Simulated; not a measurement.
# ZnF6Sn, a composed functional: a self-consistent calculation at fixed positions

Program: an electronic-structure code (development build), plane waves with its own PAW datasets. The cell is a slab in vacuum. It was generated, and needn't be a real material.

## Input

Lengths are in Å, energies in eV and positions fractional. Keys for the starting density, mixing and convergence are left out.

```yaml
crystal:
  lattice:
    - [5.12721, 0.0, 0.0]
    - [0.073791, 5.334765, 0.0]
    - [0.0, 0.0, 19.79205924]
  atoms:
    - { symbol: Zn, position: [0.660658, 0.334518, 0.46645895] }
    - { symbol: F, position: [0.40561, 0.916258, 0.56056267] }
    - { symbol: F, position: [0.304108, 0.16293, 0.43803705] }
    - { symbol: F, position: [0.87234, 0.051131, 0.51585379] }
    - { symbol: F, position: [0.491598, 0.366995, 0.57053484] }
    - { symbol: F, position: [0.05127, 0.552448, 0.50840644] }
    - { symbol: F, position: [0.480435, 0.706938, 0.42946517] }
    - { symbol: Sn, position: [0.204257, 0.864336, 0.46734451] }
kpoints:
  mp_grid: { grid: [4, 4, 1], shift: [0.5, 0.0, 0.0] }
magnetization:
  spin_polarized: false
scf:
  occupations: { method: fermi_dirac, width: 0.0166 }
  lower_state_search: "off"
hamiltonian:
  pseudopotentials: { kind: paw }
  xc: { exchange: r2scan, correlation: pbesol }
efield:
  axis: 3
  dipole_correction: true
basis:
  ecutwfc: 500
```

## Result

- Free energy: -14241.3686 eV per cell, -1780.1711 eV per atom (its zero depends on the PAW datasets)
- Energy extrapolated to zero smearing: -14241.3647 eV per cell
- Valence electrons: 68
- k-points at the start of the run: 8
- Spin: not polarised

Electrons near each atom are the smooth valence density's integral over a sphere (radii in Å: Zn 1.40, F 0.96, Sn 1.40). The spheres may overlap, only waves up to 11 Å⁻¹ are summed, and the values aren't ionic charges.

| Atom | Electrons |
|---|---|
| Zn 1 | 10.73 |
| F 2 | 6.62 |
| F 3 | 6.87 |
| F 4 | 6.65 |
| F 5 | 6.52 |
| F 6 | 6.67 |
| F 7 | 6.84 |
| Sn 8 | 13.06 |

Long-wave Fourier components of the smooth valence density, as the integral over the cell of the density times exp(-iG·r), in electrons:

| h k l | d, Å | Re | Im |
|---|---|---|---|
| 0 0 1 | 19.792 | -64.4 | -3.96 |
| 0 0 2 | 9.896 | 54.3 | 7.39 |
| 0 0 3 | 6.597 | -40.0 | -9.92 |
| 0 1 0 | 5.335 | 5.00 | -1.29 |
| 0 1 1 | 5.151 | -3.43 | 0.83 |
| 0 1 -1 | 5.151 | -6.21 | 1.67 |
| 1 0 0 | 5.127 | -12.3 | -10.2 |
| 1 0 1 | 4.963 | 8.49 | 9.35 |
| 1 0 -1 | 4.963 | 12.2 | 9.16 |
| 0 0 4 | 4.948 | 24.1 | 11.4 |
| 0 1 2 | 4.696 | 2.00 | -0.46 |
| 0 1 -2 | 4.696 | 6.52 | -1.79 |
| 1 0 2 | 4.552 | -1.71 | -6.91 |
| 1 0 -2 | 4.552 | -8.49 | -6.29 |

This state isn't known to be the ground state.
